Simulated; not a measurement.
# TaO4, a composed functional: a self-consistent calculation at fixed positions

Program: an electronic-structure code (development build), plane waves with its own PAW datasets. The system is an isolated atom, molecule or cluster in a periodic box.

## Input

Lengths are in Å, energies in eV and positions fractional. Keys for the starting density, mixing and convergence are left out.

```yaml
crystal:
  lattice:
    - [12.243971, 0.0, 0.0]
    - [0.0, 12.243971, 0.0]
    - [0.0, 0.0, 12.243971]
  atoms:
    - { symbol: Ta, position: [0.5, 0.5, 0.5] }
    - { symbol: O, position: [0.603453765, 0.603453765, 0.603453765] }
    - { symbol: O, position: [0.603453765, 0.396546235, 0.396546235] }
    - { symbol: O, position: [0.396546235, 0.603453765, 0.396546235] }
    - { symbol: O, position: [0.396546235, 0.396546235, 0.603453765] }
kpoints:
  mp_grid: { grid: [1, 1, 1], shift: [0, 0, 0] }
magnetization:
  spin_polarized: false
scf:
  occupations: { method: fermi_dirac, width: 0.0703 }
hamiltonian:
  pseudopotentials: { kind: paw }
  xc:
    exchange: pbe
    correlation: pbe
    exx: { coeff: 0.276, omega: 0.283 }
total_charge: 1
basis:
  ecutwfc: 420
```

## Result

- Free energy: -12176.5505 eV per cell, -2435.3101 eV per atom (its zero depends on the PAW datasets)
- Valence electrons: 36
- Spin: not polarised

Electrons near each atom are the smooth valence density's integral over a sphere (radii in Å: Ta 1.40, O 0.95). The spheres may overlap, only waves up to 11 Å⁻¹ are summed, and the values aren't ionic charges.

| Atom | Electrons |
|---|---|
| Ta 1 | 10.53 |
| O 2 | 5.20 |
| O 3 | 5.20 |
| O 4 | 5.20 |
| O 5 | 5.21 |

Long-wave Fourier components of the smooth valence density, as its integral over the cell times exp(-iG·r), in electrons:

| h k l | d, Å | Re | Im |
|---|---|---|---|
| 0 0 1 | 12.244 | -30.2 | 0.02 |
| 0 1 0 | 12.244 | -30.2 | -0.02 |
| 1 0 0 | 12.244 | -30.2 | -0.02 |
| 0 1 1 | 8.658 | 25.5 | 0.00 |
| 0 1 -1 | 8.658 | 25.5 | 0.03 |
| 1 0 1 | 8.658 | 25.5 | 0.00 |
| 1 0 -1 | 8.658 | 25.5 | 0.03 |
| 1 1 0 | 8.658 | 25.5 | 0.03 |
| 1 -1 0 | 8.658 | 25.5 | 0.00 |
| 1 1 1 | 7.069 | -21.8 | -5.06 |
| 1 1 -1 | 7.069 | -21.8 | 5.01 |
| 1 -1 1 | 7.069 | -21.8 | 5.06 |
| 1 -1 -1 | 7.069 | -21.8 | -5.06 |
| 0 0 2 | 6.122 | 15.9 | -0.03 |

This state isn't known to be the ground state.
